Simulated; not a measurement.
# ScBi2BrO4, PBE: a self-consistent calculation at fixed positions

Program: an electronic-structure code (development build), plane waves with its own PAW datasets. The cell is a known structure type with other elements put in, then strained and with its atoms displaced. It was generated, and needn't be a real material.

## Input

Lengths are in Å, energies in eV and positions fractional. Keys for the starting density, mixing and convergence are left out.

```yaml
crystal:
  lattice:
    - [3.911337, -0.050625, -0.113813]
    - [-0.050625, 3.756174, 0.030834]
    - [-0.262606, 0.071144, 9.126454]
  atoms:
    - { symbol: Sc, position: [0.014715, 0.987102, 0.978787] }
    - { symbol: Bi, position: [0.461537, 0.499404, 0.710191] }
    - { symbol: Bi, position: [0.468128, 0.476554, 0.268474] }
    - { symbol: Br, position: [0.067277, 0.025176, 0.508853] }
    - { symbol: O, position: [0.527698, 0.023067, 0.841881] }
    - { symbol: O, position: [0.037362, 0.473266, 0.827986] }
    - { symbol: O, position: [0.5186, 0.042261, 0.180921] }
    - { symbol: O, position: [0.99214, 0.48002, 0.169756] }
kpoints:
  mp_grid: { grid: [5, 5, 2], shift: [0.0, 0.5, 0.5] }
magnetization:
  spin_polarized: false
scf:
  occupations: { method: fermi_dirac }
  lower_state_search: "off"
hamiltonian:
  pseudopotentials: { kind: paw }
  xc: pbe
basis:
  ecutwfc: 420
```

## Result

- Free energy: -31983.9184 eV per cell, -3997.9898 eV per atom (its zero depends on the PAW datasets)
- Energy extrapolated to zero smearing: -31983.9184 eV per cell
- Valence electrons: 72
- k-points at the start of the run: 25
- Spin: not polarised

Electrons near each atom are the smooth valence density's integral over a sphere (radii in Å: Sc 1.40, Bi 1.40, Br 1.40, O 0.95). The spheres may overlap, only waves up to 11 Å⁻¹ are summed, and the values aren't ionic charges.

| Atom | Electrons |
|---|---|
| Sc 1 | 9.25 |
| Bi 2 | 12.87 |
| Bi 3 | 13.30 |
| Br 4 | 6.13 |
| O 5 | 5.68 |
| O 6 | 5.71 |
| O 7 | 5.81 |
| O 8 | 5.69 |

Long-wave Fourier components of the smooth valence density, as its integral over the cell times exp(-iG·r), in electrons:

| h k l | d, Å | Re | Im |
|---|---|---|---|
| 0 0 1 | 9.114 | 9.84 | 0.93 |
| 0 0 2 | 4.557 | -19.0 | -0.35 |
| 1 0 0 | 3.905 | -7.93 | -6.12 |
| 0 1 0 | 3.755 | -7.85 | -4.98 |
| 1 0 -1 | 3.667 | 5.41 | 0.19 |
| 1 0 1 | 3.517 | 8.33 | 3.64 |
| 0 1 1 | 3.490 | 5.02 | 0.64 |
| 0 1 -1 | 3.454 | 8.33 | -1.41 |
| 1 0 -2 | 3.054 | 22.7 | -1.19 |
| 0 0 3 | 3.038 | -6.91 | 6.41 |
| 0 1 2 | 2.919 | 22.6 | 6.75 |
| 1 0 2 | 2.885 | 21.8 | 3.40 |
| 0 1 -2 | 2.877 | 22.5 | -1.17 |
| 1 -1 0 | 2.742 | 5.37 | 1.93 |

This state isn't known to be the ground state.
